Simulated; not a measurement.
# Cd2Be6Cs2, r2SCAN: a self-consistent calculation at fixed positions

Program: an electronic-structure code (development build), plane waves with its own PAW datasets. The cell is a known structure type with other elements put in, at an estimated volume. It was generated, and needn't be a real material.

## Input

Lengths are in Å, energies in eV and positions fractional. Keys for the starting density, mixing and convergence are left out.

```yaml
crystal:
  lattice:
    - [2.853335, 4.942118, 0.0]
    - [-2.853335, 4.942118, 0.0]
    - [0.0, 0.0, 4.904561]
  atoms:
    - { symbol: Cd, position: [0.0, 0.0, 0.0] }
    - { symbol: Cd, position: [0.0, 0.0, 0.5] }
    - { symbol: Be, position: [0.19, 0.62, 0.25] }
    - { symbol: Be, position: [0.38, 0.81, 0.75] }
    - { symbol: Be, position: [0.19, 0.19, 0.25] }
    - { symbol: Be, position: [0.81, 0.38, 0.75] }
    - { symbol: Be, position: [0.62, 0.19, 0.25] }
    - { symbol: Be, position: [0.81, 0.81, 0.75] }
    - { symbol: Cs, position: [0.6667, 0.6666, 0.25] }
    - { symbol: Cs, position: [0.3334, 0.3333, 0.75] }
kpoints:
  mp_grid: { grid: [4, 4, 4], shift: [0.0, 0.0, 0.0] }
magnetization:
  spin_polarized: false
scf:
  occupations: { method: fermi_dirac, width: 0.03 }
  lower_state_search: "off"
hamiltonian:
  pseudopotentials: { kind: paw }
  xc: r2scan
basis:
  ecutwfc: 500
```

## Result

- Free energy: -28449.9520 eV per cell, -2844.9952 eV per atom (its zero depends on the PAW datasets)
- Energy extrapolated to zero smearing: -28449.9452 eV per cell
- Valence electrons: 70
- k-points at the start of the run: 21
- Spin: not polarised

Electrons near each atom are the smooth valence density's integral over a sphere (radii in Å: Cd 1.40, Be 1.31, Cs 1.40). The spheres may overlap, only waves up to 11 Å⁻¹ are summed, and the values aren't ionic charges.

| Atom | Electrons |
|---|---|
| Cd 1 | 19.74 |
| Cd 2 | 19.74 |
| Be 3 | 2.05 |
| Be 4 | 2.05 |
| Be 5 | 2.05 |
| Be 6 | 2.05 |
| Be 7 | 2.05 |
| Be 8 | 2.05 |
| Cs 9 | 6.94 |
| Cs 10 | 6.94 |

Long-wave Fourier components of the smooth valence density, as its integral over the cell times exp(-iG·r), in electrons:

| h k l | d, Å | Re | Im |
|---|---|---|---|
| 0 1 0 | 4.942 | 28.2 | 0.00 |
| 1 0 0 | 4.942 | 28.2 | 0.00 |
| 1 1 0 | 4.942 | 28.2 | 0.00 |
| 0 1 1 | 3.481 | 4.76 | 0.00 |
| 0 1 -1 | 3.481 | -4.76 | 0.00 |
| 1 0 1 | 3.481 | 4.76 | 0.00 |
| 1 0 -1 | 3.481 | -4.76 | 0.00 |
| 1 1 1 | 3.481 | -4.76 | 0.00 |
| 1 1 -1 | 3.481 | 4.76 | 0.00 |
| 1 -1 0 | 2.853 | 30.5 | 0.00 |
| 1 2 0 | 2.853 | 30.5 | 0.00 |
| 2 1 0 | 2.853 | 30.5 | 0.00 |
| 0 2 0 | 2.471 | 20.3 | 0.00 |
| 2 0 0 | 2.471 | 20.3 | 0.00 |

This state isn't known to be the ground state.
